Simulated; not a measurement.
# Cl2Ag5S4P, PBE: a self-consistent calculation at fixed positions

Program: an electronic-structure code (development build), plane waves with its own PAW datasets. The cell is disordered. It was generated, and needn't be a real material.

## Input

Lengths are in Å, energies in eV and positions fractional. Keys for the starting density, mixing and convergence are left out.

```yaml
crystal:
  lattice:
    - [5.683734, 0.301852, -0.182549]
    - [-0.107679, 7.306134, -0.984332]
    - [-0.528901, 1.251643, 6.473598]
  atoms:
    - { symbol: Cl, position: [0.413563, 0.576162, 0.361092] }
    - { symbol: Cl, position: [0.980167, 0.880647, 0.607337] }
    - { symbol: Ag, position: [0.162783, 0.683678, 0.982132] }
    - { symbol: Ag, position: [0.249036, 0.28565, 0.605623] }
    - { symbol: Ag, position: [0.453169, 0.294485, 0.069111] }
    - { symbol: Ag, position: [0.506634, 0.898811, 0.721627] }
    - { symbol: S, position: [0.777861, 0.212532, 0.431456] }
    - { symbol: S, position: [0.675555, 0.641501, 0.066673] }
    - { symbol: Ag, position: [0.787779, 0.524188, 0.675065] }
    - { symbol: S, position: [0.872028, 0.149048, 0.826952] }
    - { symbol: S, position: [0.253481, 0.914706, 0.317202] }
    - { symbol: P, position: [0.805679, 0.964337, 0.166332] }
kpoints:
  mp_grid: { grid: [3, 3, 3], shift: [0.0, 0.0, 0.0] }
magnetization:
  spin_polarized: false
scf:
  occupations: { method: fermi_dirac }
  lower_state_search: "off"
hamiltonian:
  pseudopotentials: { kind: paw }
  xc: pbe
basis:
  ecutwfc: 420
```

## Result

- Free energy: -44469.6109 eV per cell, -3705.8009 eV per atom (its zero depends on the PAW datasets)
- Energy extrapolated to zero smearing: -44469.4960 eV per cell
- Valence electrons: 138
- k-points at the start of the run: 14
- Spin: not polarised

Electrons near each atom are the smooth valence density's integral over a sphere (radii in Å: Cl 1.28, Ag 1.40, S 1.32, P 1.39). The spheres may overlap, only waves up to 11 Å⁻¹ are summed, and the values aren't ionic charges.

| Atom | Electrons |
|---|---|
| Cl 1 | 6.14 |
| Cl 2 | 6.15 |
| Ag 3 | 17.82 |
| Ag 4 | 17.78 |
| Ag 5 | 17.77 |
| Ag 6 | 17.80 |
| S 7 | 5.06 |
| S 8 | 5.06 |
| Ag 9 | 17.81 |
| S 10 | 5.02 |
| S 11 | 5.00 |
| P 12 | 3.92 |

Long-wave Fourier components of the smooth valence density, as its integral over the cell times exp(-iG·r), in electrons:

| h k l | d, Å | Re | Im |
|---|---|---|---|
| 0 1 0 | 7.352 | -10.6 | 0.58 |
| 0 0 1 | 6.568 | 1.99 | 29.0 |
| 1 0 0 | 5.659 | -16.0 | -10.1 |
| 0 1 1 | 5.058 | -10.1 | 11.0 |
| 0 1 -1 | 4.752 | 0.23 | 9.92 |
| 1 1 0 | 4.593 | -8.04 | 8.22 |
| 1 0 -1 | 4.526 | 2.06 | -10.5 |
| 1 -1 0 | 4.383 | 0.41 | -12.1 |
| 1 0 1 | 4.082 | -13.5 | -3.13 |
| 1 -1 -1 | 3.862 | -10.7 | -1.15 |
| 1 1 -1 | 3.846 | -4.19 | 52.2 |
| 1 1 1 | 3.687 | 34.1 | 0.46 |
| 0 2 0 | 3.676 | -14.9 | 9.15 |
| 1 -1 1 | 3.462 | -14.5 | -16.4 |

This state isn't known to be the ground state.
